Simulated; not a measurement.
# Sm8, PBE: a self-consistent calculation at fixed positions

Program: an electronic-structure code (development build), plane waves with its own PAW datasets. The cell is strained, with displaced atoms. It was generated, and needn't be a real material.

## Input

Lengths are in Å, energies in eV and positions fractional. Keys for the starting density, mixing and convergence are left out.

```yaml
crystal:
  lattice:
    - [5.481574, 3.125606, 0.0172]
    - [-1.826015, 3.123568, 0.0695]
    - [-0.084033, 0.209369, 11.337497]
  atoms:
    - { symbol: Sm, position: [0.96032, 0.04016, 0.997643] }
    - { symbol: Sm, position: [0.480352, 0.491252, 0.013815] }
    - { symbol: Sm, position: [0.033756, 0.107367, 0.509992] }
    - { symbol: Sm, position: [0.533528, 0.526368, 0.487598] }
    - { symbol: Sm, position: [0.143297, 0.49682, 0.252952] }
    - { symbol: Sm, position: [0.679624, 0.057295, 0.238354] }
    - { symbol: Sm, position: [0.365717, 0.013462, 0.738846] }
    - { symbol: Sm, position: [0.823255, 0.569389, 0.772866] }
kpoints:
  mp_grid: { grid: [3, 5, 2], shift: [0.0, 0.0, 0.5] }
magnetization:
  spin_polarized: false
scf:
  occupations: { method: fermi_dirac }
  lower_state_search: "off"
hamiltonian:
  pseudopotentials: { kind: paw }
  xc: pbe
basis:
  ecutwfc: 420
```

## Result

- Free energy: -65920.0869 eV per cell, -8240.0109 eV per atom (its zero depends on the PAW datasets)
- Energy extrapolated to zero smearing: -65917.2477 eV per cell
- Valence electrons: 128
- k-points at the start of the run: 15
- Spin: not polarised

Electrons near each atom are the smooth valence density's integral over a sphere (radii in Å: Sm 1.40). The spheres may overlap, only waves up to 11 Å⁻¹ are summed, and the values aren't ionic charges.

| Atom | Electrons |
|---|---|
| Sm 1 | 13.80 |
| Sm 2 | 13.77 |
| Sm 3 | 13.75 |
| Sm 4 | 13.74 |
| Sm 5 | 13.76 |
| Sm 6 | 13.80 |
| Sm 7 | 13.74 |
| Sm 8 | 13.78 |

Long-wave Fourier components of the smooth valence density, as its integral over the cell times exp(-iG·r), in electrons:

| h k l | d, Å | Re | Im |
|---|---|---|---|
| 0 0 1 | 11.331 | 1.97 | -1.48 |
| 1 0 0 | 6.310 | -0.69 | 5.37 |
| 0 0 2 | 5.665 | 0.35 | -1.03 |
| 1 0 1 | 5.526 | 0.51 | 2.72 |
| 1 0 -1 | 5.499 | 0.72 | 7.41 |
| 1 0 2 | 4.228 | -2.91 | 1.43 |
| 1 0 -2 | 4.203 | 3.56 | -3.84 |
| 0 0 3 | 3.777 | -3.81 | -1.80 |
| 0 1 0 | 3.616 | -2.11 | -8.11 |
| 0 1 1 | 3.484 | -5.83 | 5.76 |
| 0 1 -1 | 3.406 | 6.94 | -1.88 |
| 1 0 3 | 3.249 | -1.55 | 4.81 |
| 1 0 -3 | 3.232 | -2.09 | -16.6 |
| 2 0 0 | 3.155 | 18.8 | -0.51 |

This state isn't known to be the ground state.
